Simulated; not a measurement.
# Cl2N2Zr2, r2SCAN: a self-consistent calculation at fixed positions

Program: an electronic-structure code (development build), plane waves with its own PAW datasets. The cell matches entry 1521250 of the Crystallography Open Database, at 1.013 times its volume per atom.

## Input

Lengths are in Å, energies in eV and positions fractional. Keys for the starting density, mixing and convergence are left out.

```yaml
crystal:
  lattice:
    - [1.809609, 3.134332, 0.0]
    - [-1.809609, 3.134332, 0.0]
    - [0.0, -2.089555, 9.263215]
  atoms:
    - { symbol: Cl, position: [0.3868, 0.3868, 0.1604] }
    - { symbol: Cl, position: [0.6132, 0.6132, 0.8396] }
    - { symbol: "N", position: [0.2039, 0.2039, 0.6117] }
    - { symbol: "N", position: [0.7961, 0.7961, 0.3883] }
    - { symbol: Zr, position: [0.1194, 0.1194, 0.3582] }
    - { symbol: Zr, position: [0.8806, 0.8806, 0.6418] }
kpoints:
  mp_grid: { grid: [6, 6, 2], shift: [0.0, 0.0, 0.0] }
magnetization:
  spin_polarized: false
scf:
  occupations: { method: methfessel_paxton, width: 0.0896 }
  lower_state_search: "off"
hamiltonian:
  pseudopotentials: { kind: paw }
  xc: r2scan
basis:
  ecutwfc: 500
```

## Result

- Free energy: -11338.9731 eV per cell, -1889.8288 eV per atom (its zero depends on the PAW datasets)
- Energy extrapolated to zero smearing: -11338.9731 eV per cell
- Valence electrons: 48
- k-points at the start of the run: 26
- Spin: not polarised

Electrons near each atom are the smooth valence density's integral over a sphere (radii in Å: Cl 1.28, N 1.02, Zr 1.40). The spheres may overlap, only waves up to 11 Å⁻¹ are summed, and the values aren't ionic charges.

| Atom | Electrons |
|---|---|
| Cl 1 | 6.26 |
| Cl 2 | 6.26 |
| N 3 | 5.07 |
| N 4 | 5.07 |
| Zr 5 | 10.20 |
| Zr 6 | 10.20 |

Long-wave Fourier components of the smooth valence density, as its integral over the cell times exp(-iG·r), in electrons:

| h k l | d, Å | Re | Im |
|---|---|---|---|
| 0 0 1 | 9.263 | -14.1 | 0.00 |
| 0 0 2 | 4.632 | -6.55 | 0.00 |
| 0 1 0 | 3.115 | 5.41 | 0.00 |
| 1 1 -1 | 3.115 | 5.41 | 0.00 |
| 1 0 0 | 3.115 | 5.41 | 0.00 |
| 0 0 3 | 3.088 | 7.20 | 0.00 |
| 0 1 -1 | 3.058 | -4.20 | 0.00 |
| 1 1 0 | 3.058 | -4.20 | 0.00 |
| 1 0 -1 | 3.058 | -4.20 | 0.00 |
| 0 1 1 | 2.857 | -14.5 | 0.00 |
| 1 1 -2 | 2.857 | -14.5 | 0.00 |
| 1 0 1 | 2.857 | -14.5 | 0.00 |
| 0 1 -2 | 2.730 | 3.59 | 0.00 |
| 1 1 1 | 2.730 | 3.59 | 0.00 |

This state isn't known to be the ground state.
